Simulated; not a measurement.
# Cu3SnS4, PBE +U: a self-consistent calculation at fixed positions

Program: an electronic-structure code (development build), plane waves with its own PAW datasets. The cell is a known structure type with other elements put in, at an estimated volume. It was generated, and needn't be a real material.

## Input

Lengths are in Å, energies in eV and positions fractional. Keys for the starting density, mixing and convergence are left out.

```yaml
crystal:
  lattice:
    - [0.0, 5.378495, 0.0]
    - [5.378495, 0.0, 0.0]
    - [2.689247, 2.689247, -5.358637]
  atoms:
    - { symbol: Cu, position: [0.5, 0.5, 0.0] }
    - { symbol: Sn, position: [0.0, 0.0, 0.0] }
    - { symbol: S, position: [0.61081, 0.61081, 0.26258] }
    - { symbol: S, position: [0.38919, 0.87339, 0.73742] }
    - { symbol: S, position: [0.12661, 0.12661, 0.26258] }
    - { symbol: S, position: [0.87339, 0.38919, 0.73742] }
    - { symbol: Cu, position: [0.75, 0.25, 0.5] }
    - { symbol: Cu, position: [0.25, 0.75, 0.5] }
kpoints:
  mp_grid: { grid: [4, 4, 4], shift: [0.0, 0.0, 0.5] }
magnetization:
  spin_polarized: true
  magnetic_field: -30.85
scf:
  occupations: { method: fermi_dirac }
hamiltonian:
  pseudopotentials: { kind: paw }
  xc: pbe
  hubbard:
    projectors: all-electron-ortho-atomic
    sites: [{ species: Cu, l: d, u_eff: 4.36 }]
basis:
  ecutwfc: 420
```

## Result

- Free energy: -29509.1550 eV per cell, -3688.6444 eV per atom (its zero depends on the PAW datasets)
- Energy extrapolated to zero smearing: -29509.1028 eV per cell
- Valence electrons: 95
- k-points at the start of the run: 11
- Spin: collinear, with every site's spin moment under 0.01 μB

Electrons near each atom are the smooth valence density's integral over a sphere (radii in Å: Cu 1.40, Sn 1.40, S 1.32). The spheres may overlap, only waves up to 11 Å⁻¹ are summed, and the values aren't ionic charges.

| Atom | Electrons |
|---|---|
| Cu 1 | 18.79 |
| Sn 2 | 12.44 |
| S 3 | 5.44 |
| S 4 | 5.44 |
| S 5 | 5.44 |
| S 6 | 5.44 |
| Cu 7 | 18.85 |
| Cu 8 | 18.85 |

Long-wave Fourier components of the smooth valence density, as its integral over the cell times exp(-iG·r), in electrons:

| h k l | d, Å | Re | Im |
|---|---|---|---|
| 0 0 1 | 5.359 | -7.41 | 0.00 |
| 0 1 0 | 4.807 | -6.70 | 0.00 |
| 0 1 1 | 4.807 | -6.70 | 0.00 |
| 1 0 0 | 4.807 | -6.70 | 0.00 |
| 1 0 1 | 4.807 | -6.70 | 0.00 |
| 1 1 1 | 3.803 | -6.40 | 0.00 |
| 1 -1 0 | 3.803 | -6.40 | 0.00 |
| 1 1 0 | 3.101 | 52.7 | -11.0 |
| 1 1 2 | 3.101 | 52.7 | 11.0 |
| 1 -1 1 | 3.101 | 52.7 | -11.0 |
| 1 -1 -1 | 3.101 | 52.7 | 11.0 |
| 0 1 2 | 2.976 | -6.18 | 0.00 |
| 0 1 -1 | 2.976 | -6.18 | 0.00 |
| 1 0 2 | 2.976 | -6.18 | 0.00 |

This state isn't known to be the ground state.
